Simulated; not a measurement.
# BeAs2O6, PBE: a self-consistent calculation at fixed positions

Program: an electronic-structure code (development build), plane waves with its own PAW datasets. The cell is a known structure type with other elements put in, then strained and with its atoms displaced. It was generated, and needn't be a real material.

## Input

Lengths are in Å, energies in eV and positions fractional. Keys for the starting density, mixing and convergence are left out.

```yaml
crystal:
  lattice:
    - [4.555161, 0.097537, 0.118128]
    - [-2.193111, 4.15782, -0.163714]
    - [0.119085, -0.121818, 4.510128]
  atoms:
    - { symbol: Be, position: [0.988574, 0.988216, 0.972382] }
    - { symbol: As, position: [0.31804, 0.665007, 0.510236] }
    - { symbol: As, position: [0.67595, 0.333502, 0.522406] }
    - { symbol: O, position: [0.626608, 0.014961, 0.280997] }
    - { symbol: O, position: [0.989781, 0.628292, 0.290599] }
    - { symbol: O, position: [0.401658, 0.36526, 0.310205] }
    - { symbol: O, position: [0.979629, 0.356306, 0.688711] }
    - { symbol: O, position: [0.385669, 0.008905, 0.703233] }
    - { symbol: O, position: [0.641767, 0.630631, 0.724884] }
kpoints:
  mp_grid: { grid: [5, 4, 4], shift: [0.0, 0.5, 0.0] }
magnetization:
  spin_polarized: false
scf:
  occupations: { method: fermi_dirac }
  lower_state_search: "off"
hamiltonian:
  pseudopotentials: { kind: paw }
  xc: pbe
basis:
  ecutwfc: 420
```

## Result

- Free energy: -13201.7264 eV per cell, -1466.8585 eV per atom (its zero depends on the PAW datasets)
- Energy extrapolated to zero smearing: -13201.7264 eV per cell
- Valence electrons: 68
- k-points at the start of the run: 40
- Spin: not polarised

Electrons near each atom are the smooth valence density's integral over a sphere (radii in Å: Be 1.31, As 1.40, O 0.95). The spheres may overlap, only waves up to 11 Å⁻¹ are summed, and the values aren't ionic charges.

| Atom | Electrons |
|---|---|
| Be 1 | 1.20 |
| As 2 | 16.80 |
| As 3 | 18.79 |
| O 4 | 5.86 |
| O 5 | 5.86 |
| O 6 | 5.95 |
| O 7 | 6.10 |
| O 8 | 6.00 |
| O 9 | 5.93 |

Long-wave Fourier components of the smooth valence density, as its integral over the cell times exp(-iG·r), in electrons:

| h k l | d, Å | Re | Im |
|---|---|---|---|
| 0 0 1 | 4.501 | -31.6 | 2.38 |
| 0 1 0 | 4.199 | -14.4 | -1.17 |
| 1 0 0 | 4.074 | -13.9 | 2.24 |
| 1 -1 0 | 3.928 | -16.4 | -2.31 |
| 0 1 -1 | 3.156 | 11.2 | 2.36 |
| 1 -1 1 | 3.070 | 12.2 | 0.01 |
| 1 0 1 | 3.054 | 8.48 | 0.08 |
| 0 1 1 | 2.992 | 11.8 | 0.54 |
| 1 0 -1 | 2.987 | 9.96 | 1.18 |
| 1 -1 -1 | 2.860 | 12.3 | 1.10 |
| 1 1 0 | 2.432 | 6.62 | 0.32 |
| 1 -2 0 | 2.339 | 5.75 | 0.19 |
| 2 -1 0 | 2.274 | 6.07 | 1.45 |
| 0 0 2 | 2.250 | -1.89 | -3.23 |

This state isn't known to be the ground state.
